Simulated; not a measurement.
# Co2Cl8O2, PBEsol: a self-consistent calculation at fixed positions

Program: an electronic-structure code (development build), plane waves with its own PAW datasets. The cell is a known structure type with other elements put in, at an estimated volume. It was generated, and needn't be a real material.

## Input

Lengths are in Å, energies in eV and positions fractional. Keys for the starting density, mixing and convergence are left out.

```yaml
crystal:
  lattice:
    - [6.16567488, 0.0, 0.0]
    - [-0.09752763, 6.89831115, 0.0]
    - [-2.16960242, -1.78927746, 6.63139385]
  atoms:
    - { symbol: Co, position: [0.078, 0.269, 0.214] }
    - { symbol: Co, position: [0.922, 0.731, 0.786] }
    - { symbol: Cl, position: [0.372, 0.272, 0.515] }
    - { symbol: Cl, position: [0.628, 0.728, 0.485] }
    - { symbol: Cl, position: [0.826, 0.116, 0.331] }
    - { symbol: Cl, position: [0.174, 0.884, 0.669] }
    - { symbol: O, position: [0.006, 0.516, 0.283] }
    - { symbol: O, position: [0.994, 0.484, 0.717] }
    - { symbol: Cl, position: [0.808, 0.139, 0.887] }
    - { symbol: Cl, position: [0.192, 0.861, 0.113] }
    - { symbol: Cl, position: [0.336, 0.314, 0.065] }
    - { symbol: Cl, position: [0.664, 0.686, 0.935] }
kpoints:
  mp_grid: { grid: [3, 3, 3], shift: [0.5, 0.5, 0.5] }
magnetization:
  spin_polarized: false
scf:
  occupations: { method: gaussian, width: 0.0793 }
  lower_state_search: "off"
hamiltonian:
  pseudopotentials: { kind: paw }
  xc: pbesol
basis:
  ecutwfc: 420
```

## Result

- Free energy: -19787.7570 eV per cell, -1648.9797 eV per atom (its zero depends on the PAW datasets)
- Energy extrapolated to zero smearing: -19787.7191 eV per cell
- Valence electrons: 102
- k-points at the start of the run: 14
- Spin: not polarised

Electrons near each atom are the smooth valence density's integral over a sphere (radii in Å: Co 1.39, Cl 1.28, O 0.95). The spheres may overlap, only waves up to 11 Å⁻¹ are summed, and the values aren't ionic charges.

| Atom | Electrons |
|---|---|
| Co 1 | 16.92 |
| Co 2 | 16.92 |
| Cl 3 | 5.98 |
| Cl 4 | 5.98 |
| Cl 5 | 5.97 |
| Cl 6 | 5.97 |
| O 7 | 5.29 |
| O 8 | 5.29 |
| Cl 9 | 6.01 |
| Cl 10 | 6.01 |
| Cl 11 | 6.02 |
| Cl 12 | 6.02 |

Long-wave Fourier components of the smooth valence density, as its integral over the cell times exp(-iG·r), in electrons:

| h k l | d, Å | Re | Im |
|---|---|---|---|
| 0 1 0 | 6.660 | -4.57 | 0.00 |
| 0 0 1 | 6.631 | 6.97 | 0.00 |
| 1 0 0 | 5.853 | 33.5 | 0.00 |
| 0 1 -1 | 5.465 | 32.5 | 0.00 |
| 1 0 -1 | 5.290 | 21.9 | 0.00 |
| 1 -1 0 | 4.619 | 11.1 | 0.00 |
| 1 1 -1 | 4.413 | 19.6 | 0.00 |
| 1 1 0 | 4.203 | -19.7 | 0.00 |
| 0 1 1 | 4.186 | -29.2 | 0.00 |
| 1 -1 -1 | 3.916 | -24.1 | 0.00 |
| 1 0 1 | 3.831 | -7.97 | 0.00 |
| 1 -1 1 | 3.676 | 28.9 | 0.00 |
| 1 0 -2 | 3.375 | -14.2 | 0.00 |
| 0 2 -1 | 3.346 | -11.0 | 0.00 |

This state isn't known to be the ground state.
